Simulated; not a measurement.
# Ba2CuBrO2, r2SCANh: a self-consistent calculation at fixed positions

Program: an electronic-structure code (development build), plane waves with its own PAW datasets. The cell is strained, with displaced atoms. It was generated, and needn't be a real material.

## Input

Lengths are in Å, energies in eV and positions fractional. Keys for the starting density, mixing and convergence are left out.

```yaml
crystal:
  lattice:
    - [4.264113, -0.016558, -0.062919]
    - [-2.146396, 3.571974, 0.116576]
    - [-2.280954, 1.421296, 9.944324]
  atoms:
    - { symbol: Ba, position: [0.772539, 0.310779, 0.233897] }
    - { symbol: Ba, position: [0.226142, 0.699594, 0.769974] }
    - { symbol: Cu, position: [0.501469, 0.472577, 0.498304], spin: 1.0 }
    - { symbol: Br, position: [0.961836, 0.97873, 0.002566] }
    - { symbol: O, position: [0.436128, 0.546514, 0.314276] }
    - { symbol: O, position: [0.566828, 0.412798, 0.696048] }
kpoints:
  mp_grid: { grid: [3, 3, 1], shift: [0, 0, 0] }
magnetization:
  spin_polarized: true
scf:
  occupations: { method: cold, width: 0.0884 }
hamiltonian:
  pseudopotentials: { kind: paw }
  xc: r2scanh
basis:
  ecutwfc: 500
```

## Result

The hybrid ran on the mesh above. Its free energy and density were then corrected to a 5×5×2 mesh, by adding the change that an r2SCAN run showed between the two meshes.

- Free energy: -22496.7635 eV per cell, -3749.4606 eV per atom (its zero depends on the PAW datasets)
- Valence electrons: 58
- k-points at the start of the run: 5
- Spin: collinear, with every site's spin moment under 0.01 μB

Electrons near each atom are the smooth valence density's integral over a sphere (radii in Å: Ba 1.40, Cu 1.40, Br 1.40, O 0.95). The spheres may overlap, only waves up to 11 Å⁻¹ are summed, and the values aren't ionic charges.

| Atom | Electrons |
|---|---|
| Ba 1 | 7.43 |
| Ba 2 | 7.44 |
| Cu 3 | 18.83 |
| Br 4 | 6.20 |
| O 5 | 5.71 |
| O 6 | 5.67 |

Long-wave Fourier components of the smooth valence density, as its integral over the cell times exp(-iG·r), in electrons:

| h k l | d, Å | Re | Im |
|---|---|---|---|
| 0 0 1 | 9.873 | -14.3 | -0.17 |
| 0 0 2 | 4.937 | 1.39 | 1.03 |
| 1 -1 -1 | 3.663 | -20.2 | 4.54 |
| 1 0 0 | 3.619 | -20.0 | 1.17 |
| 1 0 -1 | 3.542 | 17.6 | 0.69 |
| 1 -1 0 | 3.521 | 17.0 | -3.64 |
| 0 1 0 | 3.516 | -23.7 | -3.24 |
| 0 1 1 | 3.499 | 17.4 | 4.31 |
| 1 -1 -2 | 3.353 | 26.8 | -2.08 |
| 0 0 3 | 3.291 | -5.78 | -1.42 |
| 1 0 1 | 3.270 | 26.0 | 0.71 |
| 0 1 -1 | 3.152 | 24.1 | 2.68 |
| 0 1 2 | 3.116 | -6.76 | -2.33 |
| 1 0 -2 | 3.107 | -10.6 | 1.43 |

This state isn't known to be the ground state.
